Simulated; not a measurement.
# SbMn2O6Nd, PBE: a self-consistent calculation at fixed positions

Program: an electronic-structure code (development build), plane waves with its own PAW datasets. The cell is a known structure type with other elements put in, then strained and with its atoms displaced. It was generated, and needn't be a real material.

## Input

Lengths are in Å, energies in eV and positions fractional. Keys for the starting density, mixing and convergence are left out.

```yaml
crystal:
  lattice:
    - [-0.004158, 3.954647, 3.95808]
    - [3.957984, -0.006001, 3.959923]
    - [3.952673, 3.951179, -0.00069]
  atoms:
    - { symbol: Sb, position: [0.003873, 0.981437, 0.025995] }
    - { symbol: Mn, position: [0.255439, 0.260933, 0.243981] }
    - { symbol: Mn, position: [0.750418, 0.742108, 0.766381] }
    - { symbol: O, position: [0.774537, 0.207799, 0.257048] }
    - { symbol: O, position: [0.256042, 0.774923, 0.203349] }
    - { symbol: O, position: [0.234473, 0.783534, 0.76036] }
    - { symbol: O, position: [0.755801, 0.226105, 0.778642] }
    - { symbol: O, position: [0.251089, 0.225597, 0.768727] }
    - { symbol: O, position: [0.767193, 0.759689, 0.237914] }
    - { symbol: Nd, position: [0.498775, 0.515474, 0.50222] }
kpoints:
  mp_grid: { grid: [4, 4, 4], shift: [0.5, 0.5, 0.0] }
magnetization:
  spin_polarized: false
scf:
  occupations: { method: fermi_dirac }
  lower_state_search: "off"
hamiltonian:
  pseudopotentials: { kind: paw }
  xc: pbe
basis:
  ecutwfc: 420
```

## Result

- Free energy: -25005.1280 eV per cell, -2500.5128 eV per atom (its zero depends on the PAW datasets)
- Energy extrapolated to zero smearing: -25004.5481 eV per cell
- Valence electrons: 95
- k-points at the start of the run: 32
- Spin: not polarised

Electrons near each atom are the smooth valence density's integral over a sphere (radii in Å: Sb 1.40, Mn 1.40, O 0.95, Nd 1.40). The spheres may overlap, only waves up to 11 Å⁻¹ are summed, and the values aren't ionic charges.

| Atom | Electrons |
|---|---|
| Sb 1 | 15.53 |
| Mn 2 | 13.65 |
| Mn 3 | 13.66 |
| O 4 | 5.80 |
| O 5 | 5.92 |
| O 6 | 5.81 |
| O 7 | 5.71 |
| O 8 | 5.72 |
| O 9 | 5.85 |
| Nd 10 | 12.21 |

Long-wave Fourier components of the smooth valence density, as its integral over the cell times exp(-iG·r), in electrons:

| h k l | d, Å | Re | Im |
|---|---|---|---|
| 0 1 0 | 4.575 | 5.43 | 2.36 |
| 1 0 0 | 4.572 | 3.09 | -0.42 |
| 0 0 1 | 4.567 | 6.88 | -1.62 |
| 1 1 1 | 4.566 | 4.59 | 0.09 |
| 1 1 0 | 3.959 | 5.81 | 0.54 |
| 0 1 1 | 3.957 | 6.06 | 0.61 |
| 1 0 1 | 3.956 | 5.86 | -2.66 |
| 1 -1 0 | 2.801 | 26.0 | -0.85 |
| 1 2 1 | 2.799 | 25.9 | -2.00 |
| 0 1 -1 | 2.799 | 25.6 | 2.86 |
| 1 0 -1 | 2.799 | 25.2 | 0.86 |
| 2 1 1 | 2.798 | 25.4 | -2.70 |
| 1 1 2 | 2.794 | 25.6 | -4.58 |
| 1 2 0 | 2.388 | 7.85 | 2.17 |

This state isn't known to be the ground state.
